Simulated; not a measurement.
# SrPd2As2, LDA with spin-orbit coupling: a self-consistent calculation at fixed positions

Program: an electronic-structure code (development build), plane waves with its own PAW datasets. The cell is a known structure type with other elements put in, then strained and with its atoms displaced. It was generated, and needn't be a real material.

## Input

Lengths are in Å, energies in eV and positions fractional. Keys for the starting density, mixing and convergence are left out.

```yaml
crystal:
  lattice:
    - [-0.045838, 4.262375, 0.063358]
    - [4.446224, -0.045838, -0.043614]
    - [2.251682, 2.03347, -5.179933]
  atoms:
    - { symbol: Sr, position: [0.984633, 0.976036, 0.005246] }
    - { symbol: Pd, position: [0.747319, 0.268736, 0.474734] }
    - { symbol: Pd, position: [0.209249, 0.75499, 0.477347] }
    - { symbol: As, position: [0.363221, 0.370426, 0.269559] }
    - { symbol: As, position: [0.631742, 0.630825, 0.735886] }
kpoints:
  mp_grid: { grid: [5, 5, 4], shift: [0.5, 0.0, 0.5] }
magnetization:
  noncollinear: true
  spin_orbit: true
scf:
  occupations: { method: fermi_dirac }
hamiltonian:
  pseudopotentials: { kind: paw_fr }
  xc: lda
basis:
  ecutwfc: 420
```

## Result

- Free energy: -26689.3590 eV per cell, -5337.8718 eV per atom (its zero depends on the PAW datasets)
- Energy extrapolated to zero smearing: -26689.3225 eV per cell
- Valence electrons: 76
- k-points at the start of the run: 50
- Spin: spinor wavefunctions, with every site's spin moment under 0.01 μB

Electrons near each atom are the smooth valence density's integral over a sphere (radii in Å: Sr 1.40, Pd 1.40, As 1.40). The spheres may overlap, only waves up to 11 Å⁻¹ are summed, and the values aren't ionic charges.

| Atom | Electrons |
|---|---|
| Sr 1 | 8.07 |
| Pd 2 | 17.55 |
| Pd 3 | 17.52 |
| As 4 | 14.41 |
| As 5 | 14.19 |

Long-wave Fourier components of the smooth valence density, as its integral over the cell times exp(-iG·r), in electrons:

| h k l | d, Å | Re | Im |
|---|---|---|---|
| 0 0 1 | 5.187 | -25.9 | -4.83 |
| 0 1 1 | 4.114 | -8.30 | 1.13 |
| 0 1 0 | 4.058 | -11.2 | 1.11 |
| 1 0 0 | 3.982 | -6.18 | 0.80 |
| 1 0 1 | 3.901 | -12.6 | -0.49 |
| 1 -1 0 | 3.108 | 1.96 | -4.89 |
| 1 1 1 | 3.045 | 2.04 | -4.06 |
| 0 1 2 | 2.755 | 19.1 | -0.38 |
| 1 0 -1 | 2.724 | 16.5 | 1.09 |
| 1 -1 -1 | 2.708 | 22.8 | 1.13 |
| 0 1 -1 | 2.704 | 19.9 | 0.69 |
| 1 0 2 | 2.648 | 20.6 | 0.76 |
| 1 1 0 | 2.634 | 22.6 | 2.23 |
| 1 -1 1 | 2.626 | 21.7 | 7.00 |

This state isn't known to be the ground state.
